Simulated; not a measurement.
# CoCrSbFe, PBEsol: a self-consistent calculation at fixed positions

Program: an electronic-structure code (development build), plane waves with its own PAW datasets. The cell is a known structure type with other elements put in, at an estimated volume, with no exact symmetry. It was generated, and needn't be a real material.

## Input

Lengths are in Å, energies in eV and positions fractional. Keys for the starting density, mixing and convergence are left out.

```yaml
crystal:
  lattice:
    - [3.94936438, -0.0073974, 0.05672438]
    - [0.11815599, 3.96149388, 0.03227673]
    - [0.01191864, -0.04015992, 3.88904885]
  atoms:
    - { symbol: Co, position: [0.00784574, 0.992745612, 0.998333117], spin: 2.29, spin_axis: [-0.35593, -0.60655, -0.71093] }
    - { symbol: Cr, position: [0.995996852, 0.494678755, 0.501739651], spin: 2.29, spin_axis: [0.84979, -0.52658, 0.02382] }
    - { symbol: Sb, position: [0.491931402, 0.011059197, 0.522587861] }
    - { symbol: Fe, position: [0.499644217, 0.487508864, 0.028213321], spin: 3.05, spin_axis: [0.35593, 0.60655, 0.71093] }
kpoints:
  mp_grid: { grid: [5, 5, 5], shift: [0.0, 0.0, 0.5] }
magnetization:
  noncollinear: true
  spin_orbit: false
scf:
  occupations: { method: fermi_dirac }
hamiltonian:
  pseudopotentials: { kind: paw }
  xc: pbesol
basis:
  ecutwfc: 420
```

## Result

The moments were held by a constraint that the input above leaves out: spin_locking {"lock_directions": true}.

- Free energy: -19297.8990 eV per cell, -4824.4748 eV per atom (its zero depends on the PAW datasets)
- Energy extrapolated to zero smearing: -19297.8202 eV per cell
- Valence electrons: 62
- k-points at the start of the run: 63
- Spin: spinor wavefunctions
- Total spin moment of the cell: about (3.2, -0.1, 1.7) μB

Electrons near each atom are the smooth valence density's integral over a sphere (radii in Å: Co 1.39, Cr 1.40, Sb 1.40, Fe 1.40). The spheres may overlap, only waves up to 11 Å⁻¹ are summed, and the values aren't ionic charges. The spin moments are the program's own, under a smooth weight round each atom that overlaps its neighbours', so an atom can show some of a neighbour's spin and they needn't add up to the total.

| Atom | Electrons | Spin moment (x, y, z), μB |
|---|---|---|
| Co 1 | 16.59 | 0.02, -0.01, 0.00 |
| Cr 2 | 13.27 | 2.10, -1.30, 0.06 |
| Sb 3 | 13.31 | -0.02, 0.00, -0.01 |
| Fe 4 | 15.51 | 0.81, 1.35, 1.59 |

Long-wave Fourier components of the smooth valence density, as its integral over the cell times exp(-iG·r), in electrons:

| h k l | d, Å | Re | Im |
|---|---|---|---|
| 0 1 0 | 3.962 | 0.96 | -1.50 |
| 1 0 0 | 3.948 | 1.39 | -1.00 |
| 0 0 1 | 3.889 | 5.48 | -0.51 |
| 1 1 0 | 2.837 | 5.76 | 0.47 |
| 1 0 1 | 2.795 | 0.78 | 0.56 |
| 0 1 -1 | 2.779 | 2.13 | -2.57 |
| 0 1 1 | 2.772 | 1.98 | 3.71 |
| 1 -1 0 | 2.758 | 5.76 | -2.89 |
| 1 0 -1 | 2.746 | 0.65 | -1.42 |
| 1 1 1 | 2.303 | 34.5 | -1.58 |
| 1 1 -1 | 2.280 | 33.9 | 3.61 |
| 1 -1 1 | 2.265 | 33.8 | -3.53 |
| 1 -1 -1 | 2.235 | 33.3 | 1.56 |
| 0 2 0 | 1.981 | 29.9 | 1.81 |
